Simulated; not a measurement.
# Br4Rb2I2Pd, HSE06: a self-consistent calculation at fixed positions

Program: an electronic-structure code (development build), plane waves with its own PAW datasets. The cell is strained, with displaced atoms. It was generated, and needn't be a real material.

## Input

Lengths are in Å, energies in eV and positions fractional. Keys for the starting density, mixing and convergence are left out.

```yaml
crystal:
  lattice:
    - [-4.086341, 4.086115, 4.412221]
    - [4.082411, -4.081261, 4.404033]
    - [4.096727, 4.091647, -4.407696]
  atoms:
    - { symbol: Br, position: [0.202221, 0.205334, 0.410403] }
    - { symbol: Br, position: [0.197164, 0.779825, 0.007151] }
    - { symbol: Br, position: [0.786387, 0.797201, 0.585579] }
    - { symbol: Br, position: [0.789477, 0.206871, 0.99828] }
    - { symbol: Rb, position: [0.252972, 0.736794, 0.490376] }
    - { symbol: Rb, position: [0.756299, 0.240174, 0.485989] }
    - { symbol: I, position: [0.372981, 0.357579, 0.012853] }
    - { symbol: I, position: [0.638871, 0.649606, 0.996644] }
    - { symbol: Pd, position: [0.016021, 0.011669, 0.028508] }
kpoints:
  mp_grid: { grid: [2, 2, 2], shift: [0, 0, 0] }
magnetization:
  spin_polarized: false
scf:
  occupations: { method: fermi_dirac }
hamiltonian:
  pseudopotentials: { kind: paw }
  xc: hse06
basis:
  ecutwfc: 420
```

## Result

The hybrid ran on the mesh above. Its free energy and density were then corrected to a 3×3×3 mesh, by adding the change that a PBE run showed between the two meshes.

- Free energy: -39698.1744 eV per cell, -4410.9083 eV per atom (its zero depends on the PAW datasets)
- Valence electrons: 98
- k-points at the start of the run: 8
- Spin: not polarised

Electrons near each atom are the smooth valence density's integral over a sphere (radii in Å: Br 1.40, Rb 1.40, I 1.40, Pd 1.40). The spheres may overlap, only waves up to 11 Å⁻¹ are summed, and the values aren't ionic charges.

| Atom | Electrons |
|---|---|
| Br 1 | 6.32 |
| Br 2 | 6.17 |
| Br 3 | 6.11 |
| Br 4 | 6.14 |
| Rb 5 | 7.44 |
| Rb 6 | 7.44 |
| I 7 | 15.14 |
| I 8 | 15.14 |
| Pd 9 | 17.54 |

Long-wave Fourier components of the smooth valence density, as its integral over the cell times exp(-iG·r), in electrons:

| h k l | d, Å | Re | Im |
|---|---|---|---|
| 1 0 0 | 5.999 | 2.59 | -0.58 |
| 1 0 -1 | 5.999 | 3.79 | 1.67 |
| 0 1 0 | 5.993 | 3.75 | -0.65 |
| 0 1 -1 | 5.992 | 4.79 | 1.59 |
| 0 0 1 | 5.790 | 32.2 | -5.01 |
| 1 -1 0 | 5.776 | 32.2 | 1.05 |
| 1 1 -1 | 4.408 | 15.0 | 1.71 |
| 1 -1 -1 | 4.090 | 34.9 | 0.12 |
| 1 -1 1 | 4.089 | 34.2 | -4.55 |
| 1 1 0 | 3.508 | 19.5 | -1.15 |
| 1 1 -2 | 3.507 | 17.0 | 2.18 |
| 2 0 -1 | 3.506 | 20.6 | -1.63 |
| 0 2 -1 | 3.502 | 16.3 | 0.35 |
| 1 0 1 | 3.382 | -6.77 | -2.67 |

This state isn't known to be the ground state.
